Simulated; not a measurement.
# Ir2Cr6, LDA: a self-consistent calculation at fixed positions

Program: an electronic-structure code (development build), plane waves with its own PAW datasets. The cell is disordered. It was generated, and needn't be a real material.

## Input

Lengths are in Å, energies in eV and positions fractional. Keys for the starting density, mixing and convergence are left out.

```yaml
crystal:
  lattice:
    - [4.408968, 0.379482, 0.826022]
    - [0.490573, 5.166458, 0.355123]
    - [-0.53988, -0.677951, 5.068402]
  atoms:
    - { symbol: Ir, position: [0.637464, 0.797777, 0.471281] }
    - { symbol: Ir, position: [0.941831, 0.454481, 0.139957] }
    - { symbol: Cr, position: [0.528387, 0.532638, 0.8386] }
    - { symbol: Cr, position: [0.012129, 0.793331, 0.807968] }
    - { symbol: Cr, position: [0.555098, 0.275637, 0.40503] }
    - { symbol: Cr, position: [0.045507, 0.303658, 0.663656] }
    - { symbol: Cr, position: [0.146398, 0.964452, 0.286025] }
    - { symbol: Cr, position: [0.514164, 0.079807, 0.953992] }
kpoints:
  mp_grid: { grid: [4, 4, 4], shift: [0.5, 0.5, 0.0] }
magnetization:
  spin_polarized: false
scf:
  occupations: { method: fermi_dirac }
  lower_state_search: "off"
hamiltonian:
  pseudopotentials: { kind: paw }
  xc: lda
basis:
  ecutwfc: 420
```

## Result

- Free energy: -43259.7977 eV per cell, -5407.4747 eV per atom (its zero depends on the PAW datasets)
- Energy extrapolated to zero smearing: -43259.5859 eV per cell
- Valence electrons: 118
- k-points at the start of the run: 32
- Spin: not polarised

Electrons near each atom are the smooth valence density's integral over a sphere (radii in Å: Ir 1.40, Cr 1.40). The spheres may overlap, only waves up to 11 Å⁻¹ are summed, and the values aren't ionic charges.

| Atom | Electrons |
|---|---|
| Ir 1 | 16.13 |
| Ir 2 | 16.08 |
| Cr 3 | 13.72 |
| Cr 4 | 13.55 |
| Cr 5 | 13.64 |
| Cr 6 | 13.58 |
| Cr 7 | 13.48 |
| Cr 8 | 13.44 |

Long-wave Fourier components of the smooth valence density, as its integral over the cell times exp(-iG·r), in electrons:

| h k l | d, Å | Re | Im |
|---|---|---|---|
| 0 0 1 | 5.111 | -1.53 | 3.43 |
| 0 1 0 | 5.089 | -1.47 | -2.93 |
| 1 0 0 | 4.406 | -0.39 | 8.36 |
| 0 1 -1 | 3.776 | 0.14 | 7.55 |
| 1 1 0 | 3.707 | -8.53 | -6.10 |
| 1 0 1 | 3.482 | 4.02 | -4.81 |
| 0 1 1 | 3.457 | -10.3 | -7.25 |
| 1 0 -1 | 3.209 | 3.61 | -2.79 |
| 1 -1 0 | 3.050 | -0.33 | -13.6 |
| 1 1 1 | 3.008 | -7.26 | 6.43 |
| 1 1 -1 | 2.993 | 6.46 | 3.18 |
| 1 -1 1 | 2.756 | -22.8 | -0.15 |
| 0 0 2 | 2.555 | -4.96 | 16.3 |
| 0 2 0 | 2.544 | -1.74 | 14.4 |

This state isn't known to be the ground state.
